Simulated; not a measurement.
# As2Hf2Cs2, PBE: a self-consistent calculation at fixed positions

Program: an electronic-structure code (development build), plane waves with its own PAW datasets. The cell is a known structure type with other elements put in, at an estimated volume. It was generated, and needn't be a real material.

## Input

Lengths are in Å, energies in eV and positions fractional. Keys for the starting density, mixing and convergence are left out.

```yaml
crystal:
  lattice:
    - [4.811119, 0.0, 0.0]
    - [0.0, 4.811119, 0.0]
    - [0.0, 0.0, 8.095171]
  atoms:
    - { symbol: As, position: [0.0, 0.5, 0.213] }
    - { symbol: As, position: [0.5, 0.0, 0.787] }
    - { symbol: Hf, position: [0.0, 0.0, 0.0] }
    - { symbol: Hf, position: [0.5, 0.5, 0.0] }
    - { symbol: Cs, position: [0.0, 0.5, 0.64] }
    - { symbol: Cs, position: [0.5, 0.0, 0.36] }
kpoints:
  mp_grid: { grid: [4, 4, 3], shift: [0.5, 0.5, 0.0] }
magnetization:
  spin_polarized: false
scf:
  occupations: { method: fermi_dirac, width: 0.0384 }
  lower_state_search: "off"
hamiltonian:
  pseudopotentials: { kind: paw }
  xc: pbe
basis:
  ecutwfc: 420
```

## Result

- Free energy: -52497.4965 eV per cell, -8749.5827 eV per atom (its zero depends on the PAW datasets)
- Energy extrapolated to zero smearing: -52497.4713 eV per cell
- Valence electrons: 100
- k-points at the start of the run: 6
- Spin: not polarised

Electrons near each atom are the smooth valence density's integral over a sphere (radii in Å: As 1.40, Hf 1.40, Cs 1.40). The spheres may overlap, only waves up to 11 Å⁻¹ are summed, and the values aren't ionic charges.

| Atom | Electrons |
|---|---|
| As 1 | 14.04 |
| As 2 | 14.04 |
| Hf 3 | 23.76 |
| Hf 4 | 23.76 |
| Cs 5 | 6.73 |
| Cs 6 | 6.73 |

Long-wave Fourier components of the smooth valence density, as its integral over the cell times exp(-iG·r), in electrons:

| h k l | d, Å | Re | Im |
|---|---|---|---|
| 0 0 1 | 8.095 | 45.6 | 0.00 |
| 0 1 1 | 4.136 | 0.00 | 15.9 |
| 0 1 -1 | 4.136 | 0.00 | -15.9 |
| 1 0 1 | 4.136 | 0.00 | -15.9 |
| 1 0 -1 | 4.136 | 0.00 | 15.9 |
| 0 0 2 | 4.048 | 17.7 | 0.00 |
| 1 1 0 | 3.402 | 7.85 | 0.00 |
| 1 -1 0 | 3.402 | 7.85 | 0.00 |
| 1 1 1 | 3.136 | 35.0 | 0.00 |
| 1 1 -1 | 3.136 | 35.0 | 0.00 |
| 1 -1 1 | 3.136 | 35.0 | 0.00 |
| 1 -1 -1 | 3.136 | 35.0 | 0.00 |
| 0 1 2 | 3.097 | 0.00 | 15.4 |
| 0 1 -2 | 3.097 | 0.00 | -15.4 |

This state isn't known to be the ground state.
